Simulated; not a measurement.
# Cs2SnCl6, HSE06: a self-consistent calculation at fixed positions

Program: an electronic-structure code (development build), plane waves with its own PAW datasets. The cell is strained, with displaced atoms. It was generated, and needn't be a real material.

## Input

Lengths are in Å, energies in eV and positions fractional. Keys for the starting density, mixing and convergence are left out.

```yaml
crystal:
  lattice:
    - [-0.187004, 5.166986, 5.451008]
    - [5.147558, -0.113811, 5.377815]
    - [5.053122, 4.999357, -0.019375]
  atoms:
    - { symbol: Cs, position: [0.258118, 0.234913, 0.247436] }
    - { symbol: Cs, position: [0.71009, 0.771393, 0.738165] }
    - { symbol: Sn, position: [0.985876, 0.998754, 0.99914] }
    - { symbol: Cl, position: [0.751079, 0.239288, 0.22654] }
    - { symbol: Cl, position: [0.248127, 0.772451, 0.208527] }
    - { symbol: Cl, position: [0.221637, 0.76105, 0.766611] }
    - { symbol: Cl, position: [0.756774, 0.242726, 0.748662] }
    - { symbol: Cl, position: [0.260133, 0.242192, 0.777842] }
    - { symbol: Cl, position: [0.747973, 0.773851, 0.231783] }
kpoints:
  mp_grid: { grid: [2, 2, 2], shift: [0, 0, 0] }
magnetization:
  spin_polarized: false
scf:
  occupations: { method: fermi_dirac, width: 0.0515 }
hamiltonian:
  pseudopotentials: { kind: paw }
  xc: hse06
basis:
  ecutwfc: 420
```

## Result

The hybrid ran on the mesh above. Its free energy and density were then corrected to a 3×3×3 mesh, by adding the change that a PBE run showed between the two meshes.

- Free energy: -23874.3282 eV per cell, -2652.7031 eV per atom (its zero depends on the PAW datasets)
- Valence electrons: 74
- k-points at the start of the run: 8
- Spin: not polarised

Electrons near each atom are the smooth valence density's integral over a sphere (radii in Å: Cs 1.40, Sn 1.40, Cl 1.28). The spheres may overlap, only waves up to 11 Å⁻¹ are summed, and the values aren't ionic charges.

| Atom | Electrons |
|---|---|
| Cs 1 | 6.69 |
| Cs 2 | 6.69 |
| Sn 3 | 12.10 |
| Cl 4 | 6.23 |
| Cl 5 | 6.23 |
| Cl 6 | 6.22 |
| Cl 7 | 6.21 |
| Cl 8 | 6.19 |
| Cl 9 | 6.22 |

Long-wave Fourier components of the smooth valence density, as the integral over the cell of the density times exp(-iG·r), in electrons:

| h k l | d, Å | Re | Im |
|---|---|---|---|
| 1 0 0 | 6.228 | 10.7 | 0.86 |
| 0 1 0 | 6.117 | 16.4 | -0.12 |
| 0 0 1 | 5.959 | 15.9 | 0.29 |
| 1 1 1 | 5.931 | 13.3 | 1.49 |
| 1 1 0 | 5.423 | 10.2 | 1.24 |
| 0 1 1 | 5.188 | 10.6 | -0.32 |
| 1 0 1 | 5.134 | 10.6 | -1.39 |
| 1 0 -1 | 3.781 | 8.88 | -0.69 |
| 1 -1 0 | 3.752 | 8.61 | 0.90 |
| 2 1 1 | 3.746 | 8.15 | 6.10 |
| 1 2 1 | 3.717 | 8.88 | 2.64 |
| 0 1 -1 | 3.711 | 9.26 | 1.06 |
| 1 1 2 | 3.554 | 8.59 | -1.63 |
| 2 1 0 | 3.282 | 10.2 | 2.04 |

This state isn't known to be the ground state.
